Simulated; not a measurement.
# Pr4Ge8, PBE: a self-consistent calculation at fixed positions

Program: an electronic-structure code (development build), plane waves with its own PAW datasets. The cell is a known structure type with other elements put in, at an estimated volume. It was generated, and needn't be a real material.

## Input

Lengths are in Å, energies in eV and positions fractional. Keys for the starting density, mixing and convergence are left out.

```yaml
crystal:
  lattice:
    - [4.13745787, 0.0, 0.0]
    - [2.06872843, -8.13568825, 0.0]
    - [0.0, 0.0, -7.99211511]
  atoms:
    - { symbol: Pr, position: [0.10358, 0.79284, 0.375] }
    - { symbol: Pr, position: [0.10358, 0.79284, 0.875] }
    - { symbol: Pr, position: [0.89642, 0.20716, 0.125] }
    - { symbol: Pr, position: [0.89642, 0.20716, 0.625] }
    - { symbol: Ge, position: [0.7473, 0.5054, 0.375] }
    - { symbol: Ge, position: [0.7473, 0.5054, 0.875] }
    - { symbol: Ge, position: [0.2527, 0.4946, 0.125] }
    - { symbol: Ge, position: [0.2527, 0.4946, 0.625] }
    - { symbol: Ge, position: [0.44727, 0.10546, 0.375] }
    - { symbol: Ge, position: [0.44727, 0.10546, 0.875] }
    - { symbol: Ge, position: [0.55273, 0.89454, 0.125] }
    - { symbol: Ge, position: [0.55273, 0.89454, 0.625] }
kpoints:
  mp_grid: { grid: [5, 3, 3], shift: [0.0, 0.5, 0.0] }
magnetization:
  spin_polarized: false
scf:
  occupations: { method: fermi_dirac }
hamiltonian:
  pseudopotentials: { kind: paw }
  xc: pbe
basis:
  ecutwfc: 420
```

## Result

- Free energy: -62103.2714 eV per cell, -5175.2726 eV per atom (its zero depends on the PAW datasets)
- Energy extrapolated to zero smearing: -62102.5310 eV per cell
- Valence electrons: 164
- k-points at the start of the run: 16
- Spin: not polarised

Electrons near each atom are the smooth valence density's integral over a sphere (radii in Å: Pr 1.40, Ge 1.40). The spheres may overlap, only waves up to 11 Å⁻¹ are summed, and the values aren't ionic charges.

| Atom | Electrons |
|---|---|
| Pr 1 | 10.48 |
| Pr 2 | 10.48 |
| Pr 3 | 10.48 |
| Pr 4 | 10.48 |
| Ge 5 | 12.76 |
| Ge 6 | 12.76 |
| Ge 7 | 12.76 |
| Ge 8 | 12.76 |
| Ge 9 | 13.01 |
| Ge 10 | 13.01 |
| Ge 11 | 13.01 |
| Ge 12 | 13.01 |

Long-wave Fourier components of the smooth valence density, as the integral over the cell of the density times exp(-iG·r), in electrons:

| h k l | d, Å | Re | Im |
|---|---|---|---|
| 0 1 0 | 8.136 | 0.98 | 0.00 |
| 0 2 0 | 4.068 | 28.2 | 0.00 |
| 1 0 0 | 4.010 | -18.0 | 0.00 |
| 1 1 0 | 4.010 | -18.0 | 0.00 |
| 0 1 2 | 3.587 | -2.00 | 0.00 |
| 0 1 -2 | 3.587 | 2.00 | 0.00 |
| 1 2 0 | 3.290 | -29.3 | 0.00 |
| 1 -1 0 | 3.290 | -29.3 | 0.00 |
| 0 2 2 | 2.851 | 28.6 | 0.00 |
| 0 2 -2 | 2.851 | -28.6 | 0.00 |
| 1 0 2 | 2.830 | -13.0 | 0.00 |
| 1 0 -2 | 2.830 | 13.0 | 0.00 |
| 1 1 2 | 2.830 | 13.0 | 0.00 |
| 1 1 -2 | 2.830 | -13.0 | 0.00 |

This state isn't known to be the ground state. Spin polarisation was switched off, and a magnetic state may lie much lower.
